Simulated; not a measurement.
# CuCd2P2O8, r2SCAN: a self-consistent calculation at fixed positions

Program: an electronic-structure code (development build), plane waves with its own PAW datasets. The cell is a slab in vacuum. It was generated, and needn't be a real material.

## Input

Lengths are in Å, energies in eV and positions fractional. Keys for the starting density, mixing and convergence are left out.

```yaml
crystal:
  lattice:
    - [5.599358, 0.0, 0.0]
    - [1.582462, -4.582627, 0.0]
    - [0.0, 0.0, 21.68813829]
  atoms:
    - { symbol: Cu, position: [0.182718, 0.992353, 0.49309047] }
    - { symbol: Cd, position: [0.558891, 0.265647, 0.59377199] }
    - { symbol: Cd, position: [0.793095, 0.708899, 0.40089155] }
    - { symbol: P, position: [0.413848, 0.375717, 0.42808703] }
    - { symbol: P, position: [0.946488, 0.63529, 0.5635318] }
    - { symbol: O, position: [0.703295, 0.783559, 0.59861209] }
    - { symbol: O, position: [0.677594, 0.213234, 0.3919193] }
    - { symbol: O, position: [0.939213, 0.315443, 0.54455427] }
    - { symbol: O, position: [0.42086, 0.689758, 0.44335556] }
    - { symbol: O, position: [0.40995, 0.246622, 0.49531305] }
    - { symbol: O, position: [0.972533, 0.768401, 0.49924571] }
    - { symbol: O, position: [0.20477, 0.383489, 0.39330094] }
    - { symbol: O, position: [0.170277, 0.612181, 0.6080807] }
kpoints:
  mp_grid: { grid: [4, 4, 1], shift: [0.0, 0.0, 0.0] }
magnetization:
  spin_polarized: false
scf:
  occupations: { method: gaussian, width: 0.0128 }
  lower_state_search: "off"
hamiltonian:
  pseudopotentials: { kind: paw }
  xc: r2scan
efield:
  axis: 3
  dipole_correction: true
basis:
  ecutwfc: 500
```

## Result

- Free energy: -29235.3747 eV per cell, -2248.8750 eV per atom (its zero depends on the PAW datasets)
- Energy extrapolated to zero smearing: -29235.3740 eV per cell
- Valence electrons: 117
- k-points at the start of the run: 10
- Spin: not polarised

Electrons near each atom are the smooth valence density's integral over a sphere (radii in Å: Cu 1.40, Cd 1.40, P 1.39, O 0.95). The spheres may overlap, only waves up to 11 Å⁻¹ are summed, and the values aren't ionic charges.

| Atom | Electrons |
|---|---|
| Cu 1 | 18.87 |
| Cd 2 | 18.45 |
| Cd 3 | 18.41 |
| P 4 | 9.86 |
| P 5 | 9.25 |
| O 6 | 5.89 |
| O 7 | 5.77 |
| O 8 | 5.82 |
| O 9 | 5.90 |
| O 10 | 5.87 |
| O 11 | 5.93 |
| O 12 | 6.07 |
| O 13 | 5.84 |

Long-wave Fourier components of the smooth valence density, as the integral over the cell of the density times exp(-iG·r), in electrons:

| h k l | d, Å | Re | Im |
|---|---|---|---|
| 0 0 1 | 21.688 | -102 | -2.46 |
| 0 0 2 | 10.844 | 64.9 | 3.64 |
| 0 0 3 | 7.229 | -20.0 | -3.08 |
| 0 0 4 | 5.422 | -15.1 | 1.43 |
| 1 0 0 | 5.293 | -2.80 | 3.85 |
| 1 0 1 | 5.142 | 3.49 | -4.83 |
| 1 0 -1 | 5.142 | -1.62 | 4.65 |
| 1 0 2 | 4.756 | 1.07 | -2.59 |
| 1 0 -2 | 4.756 | 6.85 | -16.7 |
| 0 1 0 | 4.583 | -2.34 | 0.35 |
| 0 1 1 | 4.484 | 7.79 | 0.59 |
| 0 1 -1 | 4.484 | -9.04 | -1.06 |
| 0 0 5 | 4.338 | 29.2 | 0.02 |
| 1 0 3 | 4.271 | -10.1 | 15.8 |

This state isn't known to be the ground state.
